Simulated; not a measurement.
# Mn2Sn2O6, PBE +U: a self-consistent calculation at fixed positions

Program: an electronic-structure code (development build), plane waves with its own PAW datasets. The cell is strained, with displaced atoms. It was generated, and needn't be a real material.

## Input

Lengths are in Å, energies in eV and positions fractional. Keys for the starting density, mixing and convergence are left out.

```yaml
crystal:
  lattice:
    - [0.07669, -3.237604, 4.521314]
    - [2.274014, -1.659594, -4.363302]
    - [3.375959, 1.794388, 4.555288]
  atoms:
    - { symbol: Mn, position: [0.700988, 0.422809, 0.067031], spin: 4.5 }
    - { symbol: Mn, position: [0.392132, 0.737521, 0.943348], spin: -4.5 }
    - { symbol: Sn, position: [0.89909, 0.204496, 0.450113] }
    - { symbol: Sn, position: [0.182616, 0.895986, 0.575007] }
    - { symbol: O, position: [0.044036, 0.620873, 0.762537] }
    - { symbol: O, position: [0.42251, 0.230469, 0.733113] }
    - { symbol: O, position: [0.742109, 0.999512, 0.760561] }
    - { symbol: O, position: [0.93731, 0.384567, 0.185402] }
    - { symbol: O, position: [0.585323, 0.742357, 0.246443] }
    - { symbol: O, position: [0.266839, 0.087133, 0.322767] }
kpoints:
  mp_grid: { grid: [4, 4, 4], shift: [0.5, 0.5, 0.0] }
magnetization:
  spin_polarized: true
scf:
  occupations: { method: fermi_dirac }
hamiltonian:
  pseudopotentials: { kind: paw }
  xc: pbe
  hubbard:
    projectors: all-electron-ortho-atomic
    sites: [{ species: Mn, l: d, u_eff: 2.4 }]
basis:
  ecutwfc: 420
```

## Result

- Free energy: -23245.2574 eV per cell, -2324.5257 eV per atom (its zero depends on the PAW datasets)
- Energy extrapolated to zero smearing: -23245.2385 eV per cell
- Valence electrons: 94
- k-points at the start of the run: 32
- Spin: collinear
- Total spin moment of the cell: about -0.2 μB

Electrons near each atom are the smooth valence density's integral over a sphere (radii in Å: Mn 1.40, Sn 1.40, O 0.95). The spheres may overlap, only waves up to 11 Å⁻¹ are summed, and the values aren't ionic charges. The spin moments are the program's own, from other spheres that don't overlap.

| Atom | Electrons | Spin moment, μB |
|---|---|---|
| Mn 1 | 15.11 | 3.35 |
| Mn 2 | 14.08 | -3.90 |
| Sn 3 | 12.35 | 0.01 |
| Sn 4 | 13.37 | 0.00 |
| O 5 | 5.77 | 0.02 |
| O 6 | 5.85 | 0.01 |
| O 7 | 5.70 | -0.03 |
| O 8 | 5.65 | 0.02 |
| O 9 | 5.74 | 0.01 |
| O 10 | 5.73 | 0.01 |

Long-wave Fourier components of the smooth valence density, as its integral over the cell times exp(-iG·r), in electrons:

| h k l | d, Å | Re | Im |
|---|---|---|---|
| 0 0 1 | 4.970 | 3.44 | 1.75 |
| 1 0 0 | 4.649 | -0.74 | 1.58 |
| 1 -1 1 | 4.464 | -3.52 | -3.05 |
| 0 1 0 | 4.245 | 1.67 | 0.23 |
| 1 0 1 | 4.004 | -8.52 | 7.66 |
| 0 1 -1 | 3.977 | -12.6 | 1.80 |
| 1 -1 0 | 3.869 | -16.8 | -2.91 |
| 1 0 -1 | 3.000 | -26.8 | 9.52 |
| 1 -1 2 | 2.955 | -27.3 | 1.64 |
| 0 1 1 | 2.787 | -27.5 | 15.4 |
| 2 -1 1 | 2.777 | 28.7 | -6.46 |
| 1 1 0 | 2.704 | 14.8 | -21.3 |
| 1 -2 1 | 2.591 | 10.4 | 12.7 |
| 0 1 -2 | 2.566 | 0.69 | -5.71 |

This state isn't known to be the ground state.
